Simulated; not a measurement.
# HoTl3, PBE +U: a self-consistent calculation at fixed positions

Program: an electronic-structure code (development build), plane waves with its own PAW datasets. The cell is disordered. It was generated, and needn't be a real material.

## Input

Lengths are in Å, energies in eV and positions fractional. Keys for the starting density, mixing and convergence are left out.

```yaml
crystal:
  lattice:
    - [4.533626, 0.369455, 0.168217]
    - [-0.46887, 4.809259, 0.010459]
    - [-0.449245, -0.241212, 4.99198]
  atoms:
    - { symbol: Ho, position: [0.866986, 0.566106, 0.963899] }
    - { symbol: Tl, position: [0.23683, 0.342399, 0.480854] }
    - { symbol: Tl, position: [0.730814, 0.970067, 0.484429] }
    - { symbol: Tl, position: [0.399306, 0.069077, 0.987194] }
  symmetry: { detect: false, time_reversal: true }
kpoints:
  mp_grid: { grid: [4, 4, 4], shift: [0.5, 0.5, 0.0] }
magnetization:
  spin_polarized: true
scf:
  occupations: { method: gaussian, width: 0.0171 }
  lower_state_search: "off"
hamiltonian:
  pseudopotentials: { kind: paw }
  xc: pbe
  hubbard:
    projectors: all-electron-ortho-atomic
    sites: [{ species: Ho, l: f, u_eff: 2.6 }]
basis:
  ecutwfc: 420
```

## Result

- Free energy: -45651.2112 eV per cell, -11412.8028 eV per atom (its zero depends on the PAW datasets)
- Energy extrapolated to zero smearing: -45651.2107 eV per cell
- Valence electrons: 60
- k-points at the start of the run: 32
- Spin: collinear
- Total spin moment of the cell: about 3.5 μB

Electrons near each atom are the smooth valence density's integral over a sphere (radii in Å: Ho 1.40, Tl 1.40). The spheres may overlap, only waves up to 11 Å⁻¹ are summed, and the values aren't ionic charges. The spin moments are the program's own, from other spheres that don't overlap.

| Atom | Electrons | Spin moment, μB |
|---|---|---|
| Ho 1 | 18.88 | 3.37 |
| Tl 2 | 11.42 | 0.01 |
| Tl 3 | 11.41 | 0.00 |
| Tl 4 | 11.45 | 0.01 |

Eigenvalues of the Hubbard occupation matrices (spin up; spin down):

- Ho 1 4f: 1.00 1.00 1.00 1.00 1.00 1.00 1.00; 0.00 0.00 0.00 0.70 0.99 0.99 0.99

Long-wave Fourier components of the smooth valence density, as its integral over the cell times exp(-iG·r), in electrons:

| h k l | d, Å | Re | Im |
|---|---|---|---|
| 0 0 1 | 5.006 | 6.93 | 2.53 |
| 0 1 0 | 4.828 | -2.38 | -3.67 |
| 1 0 0 | 4.544 | 3.14 | 6.71 |
| 0 1 -1 | 3.543 | -7.73 | 10.4 |
| 1 0 -1 | 3.464 | 5.79 | 4.25 |
| 0 1 1 | 3.411 | -11.0 | 4.81 |
| 1 -1 0 | 3.339 | -1.68 | -8.02 |
| 1 1 0 | 3.280 | -29.4 | 3.48 |
| 1 0 1 | 3.273 | 1.33 | 7.56 |
| 1 1 -1 | 2.832 | -12.6 | -13.3 |
| 1 -1 -1 | 2.798 | -16.7 | -25.8 |
| 1 -1 1 | 2.758 | -7.96 | -29.0 |
| 1 1 1 | 2.663 | -7.77 | -16.8 |
| 0 0 2 | 2.503 | 26.8 | 8.47 |

This state isn't known to be the ground state. An open f shell has many self-consistent states, and a run often ends in a higher one.
